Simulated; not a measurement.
# Pd2H7Rb4, a composed functional: a self-consistent calculation at fixed positions

Program: an electronic-structure code (development build), plane waves with its own PAW datasets. The cell is a crystal's, with a point defect. It was generated, and needn't be a real material.

## Input

Lengths are in Å, energies in eV and positions fractional. Keys for the starting density, mixing and convergence are left out.

```yaml
crystal:
  lattice:
    - [5.81733, 0.011876, -0.03639]
    - [0.011876, 5.729432, -0.055091]
    - [-0.053051, -0.080315, 8.460142]
  atoms:
    - { symbol: Pd, position: [0.988384, 0.988289, 0.999517] }
    - { symbol: Pd, position: [0.514096, 0.491915, 0.49801] }
    - { symbol: H, position: [0.204902, 0.230489, 0.002208] }
    - { symbol: H, position: [0.311391, 0.697386, 0.503328] }
    - { symbol: H, position: [0.796032, 0.792015, 0.00026] }
    - { symbol: H, position: [0.002774, 0.003565, 0.196634] }
    - { symbol: H, position: [0.488771, 0.511315, 0.699018] }
    - { symbol: H, position: [0.495352, 0.514502, 0.306666] }
    - { symbol: H, position: [0.993581, 0.999892, 0.802622] }
    - { symbol: Rb, position: [0.009471, 0.503125, 0.266145] }
    - { symbol: Rb, position: [0.996178, 0.497032, 0.741949] }
    - { symbol: Rb, position: [0.501043, 0.003073, 0.243943] }
    - { symbol: Rb, position: [0.486945, 0.998221, 0.762595] }
kpoints:
  mp_grid: { grid: [3, 3, 2], shift: [0.5, 0.0, 0.0] }
magnetization:
  spin_polarized: false
scf:
  occupations: { method: fermi_dirac, width: 0.0332 }
  lower_state_search: "off"
hamiltonian:
  pseudopotentials: { kind: paw }
  xc: { exchange: { pbe: 0.13, b88: 0.87 }, correlation: pbe }
basis:
  ecutwfc: 420
```

## Result

- Free energy: -27203.9310 eV per cell, -2092.6101 eV per atom (its zero depends on the PAW datasets)
- Energy extrapolated to zero smearing: -27203.9196 eV per cell
- Valence electrons: 79
- k-points at the start of the run: 10
- Spin: not polarised

Electrons near each atom are the smooth valence density's integral over a sphere (radii in Å: Pd 1.40, H 0.66, Rb 1.40). The spheres may overlap, only waves up to 11 Å⁻¹ are summed, and the values aren't ionic charges.

| Atom | Electrons |
|---|---|
| Pd 1 | 17.59 |
| Pd 2 | 17.49 |
| H 3 | 0.62 |
| H 4 | 0.65 |
| H 5 | 0.70 |
| H 6 | 0.68 |
| H 7 | 0.67 |
| H 8 | 0.70 |
| H 9 | 0.68 |
| Rb 10 | 7.47 |
| Rb 11 | 7.47 |
| Rb 12 | 7.47 |
| Rb 13 | 7.47 |

Long-wave Fourier components of the smooth valence density, as its integral over the cell times exp(-iG·r), in electrons:

| h k l | d, Å | Re | Im |
|---|---|---|---|
| 0 0 1 | 8.459 | 0.73 | -0.12 |
| 1 0 0 | 5.817 | 0.19 | 0.83 |
| 0 1 0 | 5.729 | 0.01 | 1.30 |
| 1 0 -1 | 4.821 | 30.6 | 0.35 |
| 0 1 -1 | 4.786 | 33.7 | 0.70 |
| 1 0 1 | 4.765 | 30.5 | 0.91 |
| 0 1 1 | 4.702 | 33.5 | 1.05 |
| 0 0 2 | 4.229 | 5.25 | 1.50 |
| 1 1 0 | 4.090 | 8.19 | 1.42 |
| 1 -1 0 | 4.074 | 10.1 | -1.34 |
| 1 1 -1 | 3.715 | -3.52 | 2.69 |
| 1 -1 1 | 3.677 | 3.09 | 1.18 |
| 1 -1 -1 | 3.663 | 2.18 | 1.45 |
| 1 1 1 | 3.650 | -1.26 | 2.50 |

This state isn't known to be the ground state.
